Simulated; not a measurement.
# Cu2S2Fe2O2, r2SCAN +U: a self-consistent calculation at fixed positions

Program: an electronic-structure code (development build), plane waves with its own PAW datasets. The cell is strained, with displaced atoms. It was generated, and needn't be a real material.

## Input

Lengths are in Å, energies in eV and positions fractional. Keys for the starting density, mixing and convergence are left out.

```yaml
crystal:
  lattice:
    - [3.877994, 0.001789, 0.000942]
    - [0.001789, 3.882923, -0.004855]
    - [0.00213, -0.010982, 8.777297]
  atoms:
    - { symbol: Cu, position: [0.755928, 0.252271, 0.495627] }
    - { symbol: Cu, position: [0.259394, 0.732329, 0.503534] }
    - { symbol: S, position: [0.257725, 0.250439, 0.342683] }
    - { symbol: S, position: [0.749056, 0.750527, 0.652821] }
    - { symbol: Fe, position: [0.260734, 0.744267, 0.001692] }
    - { symbol: Fe, position: [0.741978, 0.236432, 0.996811] }
    - { symbol: O, position: [0.255883, 0.241658, 0.923929] }
    - { symbol: O, position: [0.749424, 0.743659, 0.077726] }
kpoints:
  mp_grid: { grid: [5, 5, 2], shift: [0.0, 0.5, 0.0] }
magnetization:
  spin_polarized: true
scf:
  occupations: { method: fermi_dirac }
hamiltonian:
  pseudopotentials: { kind: paw }
  xc: r2scan
  hubbard:
    projectors: all-electron-ortho-atomic
    sites:
      - { species: Cu, l: d, u: 7.14, j: 0.87 }
      - { species: Fe, l: d, u: 7.16, j: 0.85 }
basis:
  ecutwfc: 500
```

## Result

- Free energy: -25177.7751 eV per cell, -3147.2219 eV per atom (its zero depends on the PAW datasets)
- Energy extrapolated to zero smearing: -25177.6941 eV per cell
- Valence electrons: 94
- k-points at the start of the run: 26
- Spin: collinear
- Total spin moment of the cell: about 0.0 μB

Electrons near each atom are the smooth valence density's integral over a sphere (radii in Å: Cu 1.40, S 1.32, Fe 1.40, O 0.95). The spheres may overlap, only waves up to 11 Å⁻¹ are summed, and the values aren't ionic charges. The spin moments are the program's own, from other spheres that don't overlap.

| Atom | Electrons | Spin moment, μB |
|---|---|---|
| Cu 1 | 18.67 | 0.00 |
| Cu 2 | 18.68 | 0.00 |
| S 3 | 5.23 | 0.00 |
| S 4 | 5.25 | 0.01 |
| Fe 5 | 15.42 | -3.41 |
| Fe 6 | 15.43 | 3.40 |
| O 7 | 5.73 | 0.00 |
| O 8 | 5.72 | 0.00 |

Long-wave Fourier components of the smooth valence density, as its integral over the cell times exp(-iG·r), in electrons:

| h k l | d, Å | Re | Im |
|---|---|---|---|
| 0 0 1 | 8.777 | -2.06 | -0.10 |
| 0 0 2 | 4.389 | 62.4 | 0.27 |
| 0 1 0 | 3.883 | -1.32 | -0.05 |
| 1 0 0 | 3.878 | -2.27 | 0.04 |
| 0 1 -1 | 3.554 | 3.76 | -0.19 |
| 1 0 1 | 3.548 | -1.50 | -0.10 |
| 0 1 1 | 3.548 | 1.48 | 0.26 |
| 1 0 -1 | 3.547 | -0.88 | -0.11 |
| 0 0 3 | 2.926 | -0.82 | 0.27 |
| 0 1 -2 | 2.912 | -15.2 | -0.42 |
| 1 0 2 | 2.907 | 8.04 | -0.09 |
| 1 0 -2 | 2.905 | -11.4 | 0.21 |
| 0 1 2 | 2.905 | 12.7 | 0.44 |
| 1 1 0 | 2.745 | 36.5 | 0.98 |

This state isn't known to be the ground state.
